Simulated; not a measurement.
# ZrRb2Br6, a composed functional: a self-consistent calculation at fixed positions

Program: an electronic-structure code (development build), plane waves with its own PAW datasets. The cell is a known structure type with other elements put in, at an estimated volume. It was generated, and needn't be a real material.

## Input

Lengths are in Å, energies in eV and positions fractional. Keys for the starting density, mixing and convergence are left out.

```yaml
crystal:
  lattice:
    - [0.0, 5.220869, 5.220869]
    - [5.220869, 0.0, 5.220869]
    - [5.220869, 5.220869, 0.0]
  atoms:
    - { symbol: Zr, position: [0.0, 0.0, 0.0] }
    - { symbol: Rb, position: [0.25, 0.25, 0.25] }
    - { symbol: Rb, position: [0.75, 0.75, 0.75] }
    - { symbol: Br, position: [0.76, 0.24, 0.24] }
    - { symbol: Br, position: [0.24, 0.76, 0.24] }
    - { symbol: Br, position: [0.24, 0.76, 0.76] }
    - { symbol: Br, position: [0.76, 0.24, 0.76] }
    - { symbol: Br, position: [0.24, 0.24, 0.76] }
    - { symbol: Br, position: [0.76, 0.76, 0.24] }
kpoints:
  mp_grid: { grid: [2, 2, 2], shift: [0, 0, 0] }
magnetization:
  spin_polarized: false
scf:
  occupations: { method: methfessel_paxton, width: 0.0127 }
hamiltonian:
  pseudopotentials: { kind: paw }
  xc:
    exchange: pbe
    correlation: pbe
    exx: { coeff: 0.15, omega: 0.196 }
basis:
  ecutwfc: 420
```

## Result

The hybrid ran on the mesh above. Its free energy and density were then corrected to a 3×3×3 mesh, by adding the change that a PBE run showed between the two meshes.

- Free energy: -27443.1910 eV per cell, -3049.2434 eV per atom (its zero depends on the PAW datasets)
- Valence electrons: 72
- k-points at the start of the run: 3
- Spin: not polarised

Electrons near each atom are the smooth valence density's integral over a sphere (radii in Å: Zr 1.40, Rb 1.40, Br 1.40). The spheres may overlap, only waves up to 11 Å⁻¹ are summed, and the values aren't ionic charges.

| Atom | Electrons |
|---|---|
| Zr 1 | 10.20 |
| Rb 2 | 7.44 |
| Rb 3 | 7.44 |
| Br 4 | 6.20 |
| Br 5 | 6.20 |
| Br 6 | 6.20 |
| Br 7 | 6.20 |
| Br 8 | 6.20 |
| Br 9 | 6.20 |

Long-wave Fourier components of the smooth valence density, as its integral over the cell times exp(-iG·r), in electrons:

| h k l | d, Å | Re | Im |
|---|---|---|---|
| 0 0 1 | 6.029 | 11.8 | 0.00 |
| 0 1 0 | 6.029 | 11.8 | 0.00 |
| 1 0 0 | 6.029 | 11.8 | 0.00 |
| 1 1 1 | 6.029 | 11.8 | 0.00 |
| 0 1 1 | 5.221 | 6.48 | 0.00 |
| 1 0 1 | 5.221 | 6.48 | 0.00 |
| 1 1 0 | 5.221 | 6.48 | 0.00 |
| 1 2 1 | 3.692 | 9.73 | 0.00 |
| 2 1 1 | 3.692 | 9.73 | 0.00 |
| 0 1 -1 | 3.692 | 9.73 | 0.00 |
| 1 0 -1 | 3.692 | 9.73 | 0.00 |
| 1 1 2 | 3.692 | 9.73 | 0.00 |
| 1 -1 0 | 3.692 | 9.73 | 0.00 |
| 0 1 2 | 3.148 | 5.70 | 0.00 |

This state isn't known to be the ground state.
